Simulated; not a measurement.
# Al2F6, PBE: a self-consistent calculation at fixed positions

Program: an electronic-structure code (development build), plane waves with its own PAW datasets. The cell matches entry 1000467 of the Crystallography Open Database, at 1.036 times its volume per atom.

## Input

Lengths are in Å, energies in eV and positions fractional. Keys for the starting density, mixing and convergence are left out.

```yaml
crystal:
  lattice:
    - [4.988341, 0.0, 0.0]
    - [-2.494171, 4.320032, 0.0]
    - [-2.494171, 1.440007, 4.1974]
  atoms:
    - { symbol: Al, position: [0.0, 0.0, 0.0] }
    - { symbol: Al, position: [0.5, 0.5, 0.5] }
    - { symbol: F, position: [0.6775, 0.75, 0.75] }
    - { symbol: F, position: [0.25, 0.1775, 0.75] }
    - { symbol: F, position: [0.8225, 0.3225, 0.75] }
    - { symbol: F, position: [0.3225, 0.25, 0.25] }
    - { symbol: F, position: [0.75, 0.8225, 0.25] }
    - { symbol: F, position: [0.1775, 0.6775, 0.25] }
kpoints:
  mp_grid: { grid: [5, 5, 4], shift: [0.5, 0.5, 0.0] }
magnetization:
  spin_polarized: false
scf:
  occupations: { method: fermi_dirac }
  lower_state_search: "off"
hamiltonian:
  pseudopotentials: { kind: paw }
  xc: pbe
basis:
  ecutwfc: 420
```

## Result

- Free energy: -5936.7454 eV per cell, -742.0932 eV per atom (its zero depends on the PAW datasets)
- Energy extrapolated to zero smearing: -5936.7454 eV per cell
- Valence electrons: 48
- k-points at the start of the run: 33
- Spin: not polarised

Electrons near each atom are the smooth valence density's integral over a sphere (radii in Å: Al 1.40, F 0.96). The spheres may overlap, only waves up to 11 Å⁻¹ are summed, and the values aren't ionic charges.

| Atom | Electrons |
|---|---|
| Al 1 | 4.40 |
| Al 2 | 4.40 |
| F 3 | 6.82 |
| F 4 | 6.82 |
| F 5 | 6.82 |
| F 6 | 6.82 |
| F 7 | 6.82 |
| F 8 | 6.82 |

Long-wave Fourier components of the smooth valence density, as its integral over the cell times exp(-iG·r), in electrons:

| h k l | d, Å | Re | Im |
|---|---|---|---|
| 0 1 1 | 3.562 | 10.7 | 0.00 |
| 1 0 -1 | 3.562 | 10.7 | 0.00 |
| 1 -1 0 | 3.562 | 10.7 | 0.00 |
| 1 -1 -2 | 2.544 | -7.69 | 0.00 |
| 0 1 -1 | 2.544 | -7.69 | 0.00 |
| 1 0 1 | 2.544 | -7.69 | 0.00 |
| 1 1 0 | 2.494 | -11.4 | 0.00 |
| 1 -2 -1 | 2.494 | -11.4 | 0.00 |
| 2 -1 -1 | 2.494 | -11.4 | 0.00 |
| 1 -2 -2 | 2.144 | -14.4 | 0.00 |
| 1 1 1 | 2.144 | 14.4 | 0.00 |
| 1 1 -1 | 2.144 | -14.4 | 0.00 |
| 1 -2 0 | 2.144 | 14.4 | 0.00 |
| 2 -1 -2 | 2.144 | 14.4 | 0.00 |

This state isn't known to be the ground state.
